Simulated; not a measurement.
# RbB3ClBi2Zn4, r2SCAN: a self-consistent calculation at fixed positions

Program: an electronic-structure code (development build), plane waves with its own PAW datasets. The cell is a stack of two films. It was generated, and needn't be a real material.

## Input

Lengths are in Å, energies in eV and positions fractional. Keys for the starting density, mixing and convergence are left out.

```yaml
crystal:
  lattice:
    - [4.288563, 0.002323, -0.005809]
    - [0.139152, 4.38135, -0.014261]
    - [-0.016771, -0.040538, 12.585245]
  atoms:
    - { symbol: Rb, position: [0.094322, 0.285152, 0.083307] }
    - { symbol: B, position: [0.651582, 0.821097, 0.139024] }
    - { symbol: B, position: [0.275165, 0.861474, 0.27816] }
    - { symbol: B, position: [0.674861, 0.455069, 0.278013] }
    - { symbol: Cl, position: [0.593133, 0.781073, 0.255421] }
    - { symbol: Bi, position: [0.694066, 0.185204, 0.457791] }
    - { symbol: Bi, position: [0.686678, 0.67947, 0.737569] }
    - { symbol: Zn, position: [0.198173, 0.158825, 0.648829] }
    - { symbol: Zn, position: [0.206488, 0.684522, 0.928015] }
    - { symbol: Zn, position: [0.206584, 0.679383, 0.550292] }
    - { symbol: Zn, position: [0.209155, 0.189477, 0.835077] }
kpoints:
  mp_grid: { grid: [4, 4, 2], shift: [0.0, 0.5, 0.5] }
magnetization:
  spin_polarized: false
scf:
  occupations: { method: cold, width: 0.071 }
  lower_state_search: "off"
hamiltonian:
  pseudopotentials: { kind: paw }
  xc: r2scan
basis:
  ecutwfc: 500
```

## Result

- Free energy: -42936.4750 eV per cell, -3903.3159 eV per atom (its zero depends on the PAW datasets)
- Energy extrapolated to zero smearing: -42936.4743 eV per cell
- Valence electrons: 103
- k-points at the start of the run: 16
- Spin: not polarised

Electrons near each atom are the smooth valence density's integral over a sphere (radii in Å: Rb 1.40, B 1.15, Cl 1.28, Bi 1.40, Zn 1.40). The spheres may overlap, only waves up to 11 Å⁻¹ are summed, and the values aren't ionic charges.

| Atom | Electrons |
|---|---|
| Rb 1 | 7.56 |
| B 2 | 3.33 |
| B 3 | 3.53 |
| B 4 | 3.38 |
| Cl 5 | 7.93 |
| Bi 6 | 12.69 |
| Bi 7 | 12.74 |
| Zn 8 | 11.29 |
| Zn 9 | 11.14 |
| Zn 10 | 11.11 |
| Zn 11 | 11.30 |

Long-wave Fourier components of the smooth valence density, as its integral over the cell times exp(-iG·r), in electrons:

| h k l | d, Å | Re | Im |
|---|---|---|---|
| 0 0 1 | 12.585 | -8.56 | 20.0 |
| 0 0 2 | 6.293 | -1.97 | -0.96 |
| 0 1 0 | 4.381 | 0.46 | 2.19 |
| 1 0 0 | 4.286 | 1.78 | -17.3 |
| 0 0 3 | 4.195 | -8.23 | 4.78 |
| 0 1 -1 | 4.146 | -4.81 | 5.85 |
| 0 1 1 | 4.129 | -4.73 | 2.80 |
| 1 0 -1 | 4.061 | -10.9 | -17.5 |
| 1 0 1 | 4.054 | 24.1 | -3.56 |
| 0 1 -2 | 3.606 | -3.14 | -5.08 |
| 0 1 2 | 3.585 | -1.70 | -4.72 |
| 1 0 -2 | 3.547 | 11.6 | -5.77 |
| 1 0 2 | 3.538 | 5.93 | -14.8 |
| 0 0 4 | 3.146 | 2.79 | 1.61 |

This state isn't known to be the ground state.
